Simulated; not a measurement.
# Rb4As2O8Li, PBE: a self-consistent calculation at fixed positions

Program: an electronic-structure code (development build), plane waves with its own PAW datasets. The cell is a crystal's, with a point defect. It was generated, and needn't be a real material.

## Input

Lengths are in Å, energies in eV and positions fractional. Keys for the starting density, mixing and convergence are left out.

```yaml
crystal:
  lattice:
    - [5.985297, 0.133321, 0.248664]
    - [2.858538, -5.905502, 0.125956]
    - [-0.338501, 0.002198, -7.672235]
  atoms:
    - { symbol: Rb, position: [0.388854, 0.206884, 0.984522] }
    - { symbol: Rb, position: [0.600539, 0.797465, 0.508368] }
    - { symbol: As, position: [0.294809, 0.403196, 0.556318] }
    - { symbol: As, position: [0.700879, 0.629021, 0.060814] }
    - { symbol: O, position: [0.179128, 0.674575, 0.522901] }
    - { symbol: O, position: [0.823075, 0.3418, 0.029117] }
    - { symbol: Rb, position: [0.933079, 0.132634, 0.353878] }
    - { symbol: Rb, position: [0.08177, 0.880448, 0.863121] }
    - { symbol: O, position: [0.361458, 0.250267, 0.359563] }
    - { symbol: O, position: [0.643094, 0.759793, 0.860426] }
    - { symbol: Li, position: [0.773873, 0.421443, 0.772997] }
    - { symbol: O, position: [0.134139, 0.294614, 0.674135] }
    - { symbol: O, position: [0.896783, 0.688354, 0.164616] }
    - { symbol: O, position: [0.556935, 0.3094, 0.662688] }
    - { symbol: O, position: [0.373173, 0.705107, 0.164681] }
kpoints:
  mp_grid: { grid: [4, 3, 3], shift: [0.0, 0.0, 0.0] }
magnetization:
  spin_polarized: false
scf:
  occupations: { method: tetrahedron }
  lower_state_search: "off"
hamiltonian:
  pseudopotentials: { kind: paw }
  xc: pbe
total_charge: 1
basis:
  ecutwfc: 420
```

## Result

- Free energy: -27530.5182 eV per cell, -1835.3679 eV per atom (its zero depends on the PAW datasets)
- Valence electrons: 116
- k-points at the start of the run: 19
- Spin: not polarised

Electrons near each atom are the smooth valence density's integral over a sphere (radii in Å: Rb 1.40, As 1.40, O 0.95, Li 1.40). The spheres may overlap, only waves up to 11 Å⁻¹ are summed, and the values aren't ionic charges.

| Atom | Electrons |
|---|---|
| Rb 1 | 7.47 |
| Rb 2 | 7.46 |
| As 3 | 17.05 |
| As 4 | 16.58 |
| O 5 | 5.72 |
| O 6 | 5.67 |
| Rb 7 | 7.45 |
| Rb 8 | 7.46 |
| O 9 | 5.57 |
| O 10 | 5.69 |
| Li 11 | 3.40 |
| O 12 | 5.66 |
| O 13 | 5.85 |
| O 14 | 5.85 |
| O 15 | 5.36 |

Long-wave Fourier components of the smooth valence density, as its integral over the cell times exp(-iG·r), in electrons:

| h k l | d, Å | Re | Im |
|---|---|---|---|
| 0 0 1 | 7.652 | 0.81 | 3.00 |
| 0 1 0 | 5.968 | -20.6 | 0.58 |
| 1 0 0 | 5.433 | -8.75 | -1.42 |
| 1 1 0 | 5.242 | -11.4 | -0.64 |
| 0 1 -1 | 4.713 | -6.80 | 17.4 |
| 0 1 1 | 4.698 | 9.15 | 14.5 |
| 1 0 -1 | 4.599 | -5.61 | 28.5 |
| 1 1 -1 | 4.488 | 4.68 | -24.3 |
| 1 0 1 | 4.278 | 8.27 | 23.6 |
| 1 1 1 | 4.178 | -7.76 | -25.3 |
| 0 0 2 | 3.826 | 20.5 | -14.2 |
| 1 -1 0 | 3.380 | 22.1 | -1.01 |
| 1 0 -2 | 3.247 | -7.95 | -6.70 |
| 1 2 0 | 3.243 | 21.4 | -1.82 |

This state isn't known to be the ground state.
